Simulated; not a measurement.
# Pb2S4N4C4Se, r2SCAN: a self-consistent calculation at fixed positions

Program: an electronic-structure code (development build), plane waves with its own PAW datasets. The cell is a crystal's, with a point defect. It was generated, and needn't be a real material.

## Input

Lengths are in Å, energies in eV and positions fractional. Keys for the starting density, mixing and convergence are left out.

```yaml
crystal:
  lattice:
    - [4.972944, 3.403693, 0.019333]
    - [4.881407, -3.268954, 0.061551]
    - [0.331693, 0.05837, -8.33297]
  atoms:
    - { symbol: Pb, position: [0.886633, 0.099104, 0.751845] }
    - { symbol: Pb, position: [0.111041, 0.895114, 0.239686] }
    - { symbol: S, position: [0.76547, 0.649936, 0.678141] }
    - { symbol: S, position: [0.35411, 0.220792, 0.83028] }
    - { symbol: S, position: [0.226759, 0.336822, 0.328196] }
    - { symbol: S, position: [0.656441, 0.782391, 0.164419] }
    - { symbol: "N", position: [0.281202, 0.836543, 0.555739] }
    - { symbol: "N", position: [0.16969, 0.702298, 0.956455] }
    - { symbol: "N", position: [0.716733, 0.168337, 0.41861] }
    - { symbol: "N", position: [0.821367, 0.294335, 0.049137] }
    - { symbol: C, position: [0.47347, 0.79525, 0.609645] }
    - { symbol: C, position: [0.242561, 0.511911, 0.902849] }
    - { symbol: C, position: [0.520092, 0.228057, 0.399428] }
    - { symbol: C, position: [0.748081, 0.479005, 0.113641] }
    - { symbol: Se, position: [0.326106, 0.44469, 0.570967] }
kpoints:
  mp_grid: { grid: [3, 4, 2], shift: [0.0, 0.0, 0.0] }
magnetization:
  spin_polarized: false
scf:
  occupations: { method: fermi_dirac, width: 0.0719 }
  lower_state_search: "off"
hamiltonian:
  pseudopotentials: { kind: paw }
  xc: r2scan
basis:
  ecutwfc: 500
```

## Result

- Free energy: -35480.6935 eV per cell, -2365.3796 eV per atom (its zero depends on the PAW datasets)
- Energy extrapolated to zero smearing: -35480.6683 eV per cell
- Valence electrons: 104
- k-points at the start of the run: 14
- Spin: not polarised

Electrons near each atom are the smooth valence density's integral over a sphere (radii in Å: Pb 1.40, S 1.32, N 1.02, C 1.06, Se 1.40). The spheres may overlap, only waves up to 11 Å⁻¹ are summed, and the values aren't ionic charges.

| Atom | Electrons |
|---|---|
| Pb 1 | 11.72 |
| Pb 2 | 11.74 |
| S 3 | 5.44 |
| S 4 | 5.58 |
| S 5 | 5.56 |
| S 6 | 5.50 |
| N 7 | 5.31 |
| N 8 | 5.42 |
| N 9 | 5.48 |
| N 10 | 5.39 |
| C 11 | 4.65 |
| C 12 | 4.93 |
| C 13 | 5.10 |
| C 14 | 4.83 |
| Se 15 | 15.37 |

Long-wave Fourier components of the smooth valence density, as its integral over the cell times exp(-iG·r), in electrons:

| h k l | d, Å | Re | Im |
|---|---|---|---|
| 0 0 1 | 8.335 | -11.7 | 5.67 |
| 1 0 0 | 5.593 | 2.12 | -12.0 |
| 0 1 0 | 5.455 | -1.88 | -5.00 |
| 1 1 0 | 4.923 | 19.9 | 14.0 |
| 1 0 1 | 4.707 | 13.6 | 7.86 |
| 1 0 -1 | 4.584 | 13.0 | 13.8 |
| 0 1 1 | 4.578 | 8.47 | -0.53 |
| 0 1 -1 | 4.550 | -2.81 | 9.97 |
| 1 1 1 | 4.298 | -6.11 | -11.0 |
| 1 1 -1 | 4.182 | 5.40 | -10.4 |
| 0 0 2 | 4.167 | -4.35 | -10.6 |
| 1 0 2 | 3.389 | -11.3 | -4.63 |
| 1 -1 0 | 3.335 | 4.63 | 7.17 |
| 0 1 2 | 3.322 | -6.94 | 5.86 |

This state isn't known to be the ground state.
